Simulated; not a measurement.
# P2Zn2K2, r2SCANh: a self-consistent calculation at fixed positions

Program: an electronic-structure code (development build), plane waves with its own PAW datasets. The cell is strained, with displaced atoms. It was generated, and needn't be a real material.

## Input

Lengths are in Å, energies in eV and positions fractional. Keys for the starting density, mixing and convergence are left out.

```yaml
crystal:
  lattice:
    - [1.997877, 3.481731, -0.054975]
    - [-2.041713, 3.50704, -0.054586]
    - [-0.000965, -0.156824, 9.963384]
  atoms:
    - { symbol: P, position: [0.348125, 0.260222, 0.218398] }
    - { symbol: P, position: [0.637293, 0.636594, 0.740649] }
    - { symbol: Zn, position: [0.40604, 0.284387, 0.732488] }
    - { symbol: Zn, position: [0.691758, 0.572677, 0.233048] }
    - { symbol: K, position: [0.038564, 0.935307, 0.975357] }
    - { symbol: K, position: [0.884889, 0.057962, 0.494575] }
kpoints:
  mp_grid: { grid: [4, 4, 1], shift: [0, 0, 0] }
magnetization:
  spin_polarized: false
scf:
  occupations: { method: fermi_dirac }
hamiltonian:
  pseudopotentials: { kind: paw }
  xc: r2scanh
basis:
  ecutwfc: 500
```

## Result

The hybrid ran on the mesh above. Its free energy and density were then corrected to a 5×5×2 mesh, by adding the change that an r2SCAN run showed between the two meshes.

- Free energy: -11255.8414 eV per cell, -1875.9736 eV per atom (its zero depends on the PAW datasets)
- Valence electrons: 52
- k-points at the start of the run: 10
- Spin: not polarised

Electrons near each atom are the smooth valence density's integral over a sphere (radii in Å: P 1.39, Zn 1.40, K 1.40). The spheres may overlap, only waves up to 11 Å⁻¹ are summed, and the values aren't ionic charges.

| Atom | Electrons |
|---|---|
| P 1 | 4.61 |
| P 2 | 4.79 |
| Zn 3 | 11.60 |
| Zn 4 | 11.47 |
| K 5 | 7.87 |
| K 6 | 7.86 |

Long-wave Fourier components of the smooth valence density, as the integral over the cell of the density times exp(-iG·r), in electrons:

| h k l | d, Å | Re | Im |
|---|---|---|---|
| 0 0 1 | 9.960 | 0.54 | 1.05 |
| 0 0 2 | 4.980 | -13.7 | -3.69 |
| 0 1 0 | 3.516 | -1.30 | -5.22 |
| 1 1 0 | 3.493 | 4.59 | 1.42 |
| 1 0 0 | 3.478 | -3.97 | 5.67 |
| 0 1 -1 | 3.332 | -8.84 | -0.33 |
| 1 1 -1 | 3.329 | 13.5 | -2.14 |
| 0 0 3 | 3.320 | -1.23 | 1.59 |
| 1 0 -1 | 3.300 | -8.46 | -0.31 |
| 0 1 1 | 3.300 | 7.44 | 10.2 |
| 1 0 1 | 3.267 | 11.4 | -7.56 |
| 1 1 1 | 3.264 | -13.2 | -2.84 |
| 1 1 -2 | 2.903 | 14.5 | 0.59 |
| 0 1 -2 | 2.893 | 21.0 | 0.86 |

This state isn't known to be the ground state.
